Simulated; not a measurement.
# Si2Tb, PBE: a self-consistent calculation at fixed positions

Program: an electronic-structure code (development build), plane waves with its own PAW datasets. The cell is a known structure type with other elements put in, then strained and with its atoms displaced. It was generated, and needn't be a real material.

## Input

Lengths are in Å, energies in eV and positions fractional. Keys for the starting density, mixing and convergence are left out.

```yaml
crystal:
  lattice:
    - [3.722885, 0.027949, -0.064558]
    - [-1.837238, 3.259069, 0.029411]
    - [-0.069278, -0.003554, 4.051093]
  atoms:
    - { symbol: Si, position: [0.315657, 0.738321, 0.489607] }
    - { symbol: Si, position: [0.695588, 0.328477, 0.504534] }
    - { symbol: Tb, position: [0.998729, 0.034318, 0.981319] }
kpoints:
  mp_grid: { grid: [6, 6, 5], shift: [0.0, 0.5, 0.0] }
magnetization:
  spin_polarized: false
scf:
  occupations: { method: fermi_dirac }
  lower_state_search: "off"
hamiltonian:
  pseudopotentials: { kind: paw }
  xc: pbe
basis:
  ecutwfc: 420
```

## Result

- Free energy: -11210.5474 eV per cell, -3736.8491 eV per atom (its zero depends on the PAW datasets)
- Energy extrapolated to zero smearing: -11210.1976 eV per cell
- Valence electrons: 27
- k-points at the start of the run: 90
- Spin: not polarised

Electrons near each atom are the smooth valence density's integral over a sphere (radii in Å: Si 1.40, Tb 1.40). The spheres may overlap, only waves up to 11 Å⁻¹ are summed, and the values aren't ionic charges.

| Atom | Electrons |
|---|---|
| Si 1 | 4.20 |
| Si 2 | 4.22 |
| Tb 3 | 17.12 |

Long-wave Fourier components of the smooth valence density, as its integral over the cell times exp(-iG·r), in electrons:

| h k l | d, Å | Re | Im |
|---|---|---|---|
| 0 0 1 | 4.049 | 9.98 | 1.60 |
| 0 1 0 | 3.273 | 11.4 | -2.51 |
| 1 0 0 | 3.256 | 11.4 | 0.14 |
| 1 -1 0 | 3.214 | 9.79 | 2.34 |
| 1 0 -1 | 2.576 | 10.7 | -1.15 |
| 1 -1 -1 | 2.554 | 11.1 | 1.23 |
| 0 1 -1 | 2.547 | 9.75 | -3.35 |
| 0 1 1 | 2.544 | 10.4 | -1.05 |
| 1 0 1 | 2.500 | 10.1 | 1.23 |
| 1 -1 1 | 2.483 | 10.2 | 3.46 |
| 0 0 2 | 2.025 | 7.70 | 1.80 |
| 1 1 0 | 1.895 | 6.73 | -1.41 |
| 1 -2 0 | 1.870 | 6.16 | 2.90 |
| 2 -1 0 | 1.861 | 6.57 | 1.56 |

This state isn't known to be the ground state.
